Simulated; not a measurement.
# B2O6Li2Cd2, a composed functional: a self-consistent calculation at fixed positions

Program: an electronic-structure code (development build), plane waves with its own PAW datasets. The cell is strained, with displaced atoms. It was generated, and needn't be a real material.

## Input

Lengths are in Å, energies in eV and positions fractional. Keys for the starting density, mixing and convergence are left out.

```yaml
crystal:
  lattice:
    - [1.943673, 3.980598, 2.59457]
    - [5.98178, 0.00461, -0.00741]
    - [-0.025831, 0.128664, -5.195024]
  atoms:
    - { symbol: B, position: [0.181102, 0.691655, 0.936102] }
    - { symbol: B, position: [0.828292, 0.280174, 0.074664] }
    - { symbol: O, position: [0.364293, 0.835657, 0.842429] }
    - { symbol: O, position: [0.646637, 0.160032, 0.133338] }
    - { symbol: O, position: [0.246598, 0.684924, 0.196624] }
    - { symbol: O, position: [0.731242, 0.289568, 0.777192] }
    - { symbol: Li, position: [0.410708, 0.345895, 0.346506] }
    - { symbol: Li, position: [0.584418, 0.648453, 0.666209] }
    - { symbol: Cd, position: [0.108836, 0.277227, 0.716438] }
    - { symbol: Cd, position: [0.827926, 0.755348, 0.240405] }
    - { symbol: O, position: [0.106375, 0.299408, 0.334638] }
    - { symbol: O, position: [0.973462, 0.682935, 0.718557] }
kpoints:
  mp_grid: { grid: [5, 4, 4], shift: [0.0, 0.5, 0.5] }
magnetization:
  spin_polarized: false
scf:
  occupations: { method: fermi_dirac }
  lower_state_search: "off"
hamiltonian:
  pseudopotentials: { kind: paw }
  xc:
    exchange: { pbe: { weight: 1.0, kappa: 0.797, mu: 0.1362 } }
    correlation: pbesol
basis:
  ecutwfc: 420
```

## Result

- Free energy: -20478.1315 eV per cell, -1706.5110 eV per atom (its zero depends on the PAW datasets)
- Energy extrapolated to zero smearing: -20478.1315 eV per cell
- Valence electrons: 88
- k-points at the start of the run: 40
- Spin: not polarised

Electrons near each atom are the smooth valence density's integral over a sphere (radii in Å: B 1.15, O 0.95, Li 1.40, Cd 1.40). The spheres may overlap, only waves up to 11 Å⁻¹ are summed, and the values aren't ionic charges.

| Atom | Electrons |
|---|---|
| B 1 | 6.62 |
| B 2 | 4.64 |
| O 3 | 5.67 |
| O 4 | 5.74 |
| O 5 | 6.03 |
| O 6 | 5.88 |
| Li 7 | 4.62 |
| Li 8 | 3.80 |
| Cd 9 | 19.03 |
| Cd 10 | 18.90 |
| O 11 | 5.86 |
| O 12 | 6.14 |

Long-wave Fourier components of the smooth valence density, as its integral over the cell times exp(-iG·r), in electrons:

| h k l | d, Å | Re | Im |
|---|---|---|---|
| 0 1 0 | 5.396 | -8.02 | -0.30 |
| 0 0 1 | 4.421 | 3.97 | 1.03 |
| 1 0 -1 | 4.322 | -22.1 | -0.47 |
| 1 1 0 | 4.227 | -16.7 | 0.57 |
| 1 0 0 | 4.042 | 19.5 | 1.59 |
| 0 1 1 | 3.871 | 24.3 | 2.97 |
| 1 1 -1 | 3.861 | -13.2 | 0.92 |
| 0 1 -1 | 3.096 | -13.2 | 8.23 |
| 1 -1 -1 | 3.033 | -4.59 | 5.28 |
| 1 2 0 | 2.894 | -12.6 | -0.77 |
| 1 -1 0 | 2.720 | 2.87 | 5.93 |
| 0 2 0 | 2.698 | -43.6 | 2.74 |
| 1 1 1 | 2.607 | 27.2 | 6.17 |
| 1 0 -2 | 2.598 | -21.6 | 0.64 |

This state isn't known to be the ground state.
